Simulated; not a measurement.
# Rh8Sn4V4, PBE: a self-consistent calculation at fixed positions

Program: an electronic-structure code (development build), plane waves with its own PAW datasets. The cell matches entry 1522974 of the Crystallography Open Database, at 1.013 times its volume per atom.

## Input

Lengths are in Å, energies in eV and positions fractional. Keys for the starting density, mixing and convergence are left out.

```yaml
crystal:
  lattice:
    - [5.769102, 0.0, 0.0]
    - [0.0, 5.769102, 0.0]
    - [0.0, 0.0, 7.321588]
  atoms:
    - { symbol: Rh, position: [0.0, 0.5, 0.0] }
    - { symbol: Rh, position: [0.0, 0.5, 0.5] }
    - { symbol: Rh, position: [0.5, 0.0, 0.0] }
    - { symbol: Rh, position: [0.5, 0.0, 0.5] }
    - { symbol: Sn, position: [0.25, 0.25, 0.25] }
    - { symbol: Sn, position: [0.25, 0.75, 0.75] }
    - { symbol: Sn, position: [0.75, 0.75, 0.25] }
    - { symbol: Sn, position: [0.75, 0.25, 0.75] }
    - { symbol: V, position: [0.25, 0.25, 0.75] }
    - { symbol: V, position: [0.25, 0.75, 0.25] }
    - { symbol: V, position: [0.75, 0.75, 0.75] }
    - { symbol: V, position: [0.75, 0.25, 0.25] }
    - { symbol: Rh, position: [0.0, 0.0, 0.0] }
    - { symbol: Rh, position: [0.5, 0.5, 0.5] }
    - { symbol: Rh, position: [0.5, 0.5, 0.0] }
    - { symbol: Rh, position: [0.0, 0.0, 0.5] }
kpoints:
  mp_grid: { grid: [3, 3, 3], shift: [0.5, 0.5, 0.5] }
magnetization:
  spin_polarized: false
scf:
  occupations: { method: fermi_dirac }
  lower_state_search: "off"
hamiltonian:
  pseudopotentials: { kind: paw }
  xc: pbe
basis:
  ecutwfc: 420
```

## Result

- Free energy: -86975.7732 eV per cell, -5435.9858 eV per atom (its zero depends on the PAW datasets)
- Energy extrapolated to zero smearing: -86975.4386 eV per cell
- Valence electrons: 244
- k-points at the start of the run: 6
- Spin: not polarised

Electrons near each atom are the smooth valence density's integral over a sphere (radii in Å: Rh 1.40, Sn 1.40, V 1.40). The spheres may overlap, only waves up to 11 Å⁻¹ are summed, and the values aren't ionic charges.

| Atom | Electrons |
|---|---|
| Rh 1 | 16.41 |
| Rh 2 | 16.41 |
| Rh 3 | 16.41 |
| Rh 4 | 16.41 |
| Sn 5 | 12.57 |
| Sn 6 | 12.57 |
| Sn 7 | 12.57 |
| Sn 8 | 12.57 |
| V 9 | 12.18 |
| V 10 | 12.18 |
| V 11 | 12.18 |
| V 12 | 12.18 |
| Rh 13 | 16.41 |
| Rh 14 | 16.41 |
| Rh 15 | 16.41 |
| Rh 16 | 16.41 |

Long-wave Fourier components of the smooth valence density, as its integral over the cell times exp(-iG·r), in electrons:

| h k l | d, Å | Re | Im |
|---|---|---|---|
| 0 0 2 | 3.661 | 23.1 | 0.00 |
| 1 1 1 | 3.564 | 0.00 | 0.03 |
| 1 1 -1 | 3.564 | 0.00 | -0.03 |
| 1 -1 1 | 3.564 | 0.00 | -0.03 |
| 1 -1 -1 | 3.564 | 0.00 | 0.03 |
| 0 2 0 | 2.885 | 19.3 | 0.00 |
| 2 0 0 | 2.885 | 19.3 | 0.00 |
| 0 2 2 | 2.266 | 114 | 0.00 |
| 0 2 -2 | 2.266 | 114 | 0.00 |
| 2 0 2 | 2.266 | 114 | 0.00 |
| 2 0 -2 | 2.266 | 114 | 0.00 |
| 1 1 3 | 2.094 | 0.00 | 1.75 |
| 1 1 -3 | 2.094 | 0.00 | -1.75 |

This state isn't known to be the ground state.
